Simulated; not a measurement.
# Mn2Ho2Bi4, a composed functional: a self-consistent calculation at fixed positions

Program: an electronic-structure code (development build), plane waves with its own PAW datasets. The cell is a known structure type with other elements put in, at an estimated volume. It was generated, and needn't be a real material.

## Input

Lengths are in Å, energies in eV and positions fractional. Keys for the starting density, mixing and convergence are left out.

```yaml
crystal:
  lattice:
    - [0.0, 4.44534, 0.0]
    - [4.44534, 0.0, 0.0]
    - [2.22267, 2.22267, -11.224969]
  atoms:
    - { symbol: Mn, position: [0.75, 0.25, 0.5] }
    - { symbol: Mn, position: [0.25, 0.75, 0.5] }
    - { symbol: Ho, position: [0.1143, 0.1143, 0.7714] }
    - { symbol: Ho, position: [0.8857, 0.8857, 0.2286] }
    - { symbol: Bi, position: [0.3265, 0.3265, 0.347] }
    - { symbol: Bi, position: [0.6735, 0.6735, 0.653] }
    - { symbol: Bi, position: [0.5, 0.0, 0.0] }
    - { symbol: Bi, position: [0.0, 0.5, 0.0] }
kpoints:
  mp_grid: { grid: [4, 4, 2], shift: [0.5, 0.5, 0.0] }
magnetization:
  spin_polarized: false
scf:
  occupations: { method: fermi_dirac }
  lower_state_search: "off"
hamiltonian:
  pseudopotentials: { kind: paw }
  xc: { exchange: { rpw86: 0.41, b88: 0.59 }, correlation: vwn5 }
basis:
  ecutwfc: 420
```

## Result

- Free energy: -80990.6845 eV per cell, -10123.8356 eV per atom (its zero depends on the PAW datasets)
- Energy extrapolated to zero smearing: -80989.9009 eV per cell
- Valence electrons: 132
- k-points at the start of the run: 12
- Spin: not polarised

Electrons near each atom are the smooth valence density's integral over a sphere (radii in Å: Mn 1.40, Ho 1.40, Bi 1.40). The spheres may overlap, only waves up to 11 Å⁻¹ are summed, and the values aren't ionic charges.

| Atom | Electrons |
|---|---|
| Mn 1 | 14.21 |
| Mn 2 | 14.21 |
| Ho 3 | 18.90 |
| Ho 4 | 18.90 |
| Bi 5 | 13.03 |
| Bi 6 | 13.03 |
| Bi 7 | 12.98 |
| Bi 8 | 12.98 |

Long-wave Fourier components of the smooth valence density, as its integral over the cell times exp(-iG·r), in electrons:

| h k l | d, Å | Re | Im |
|---|---|---|---|
| 0 0 1 | 11.225 | -11.6 | 0.00 |
| 0 0 2 | 5.612 | 8.07 | 0.00 |
| 0 1 0 | 4.361 | 14.9 | 0.00 |
| 0 1 1 | 4.361 | 14.9 | 0.00 |
| 1 0 0 | 4.361 | 14.9 | 0.00 |
| 1 0 1 | 4.361 | 14.9 | 0.00 |
| 0 1 2 | 3.822 | 2.44 | 0.00 |
| 0 1 -1 | 3.822 | 2.44 | 0.00 |
| 1 0 2 | 3.822 | 2.44 | 0.00 |
| 1 0 -1 | 3.822 | 2.44 | 0.00 |
| 0 0 3 | 3.742 | 2.55 | 0.00 |
| 0 1 3 | 3.159 | -36.6 | 0.00 |
| 0 1 -2 | 3.159 | -36.6 | 0.00 |
| 1 0 3 | 3.159 | -36.6 | 0.00 |

A later search on this cell and these settings reached a state 1.9 meV per atom lower, so the state above isn't the ground state.
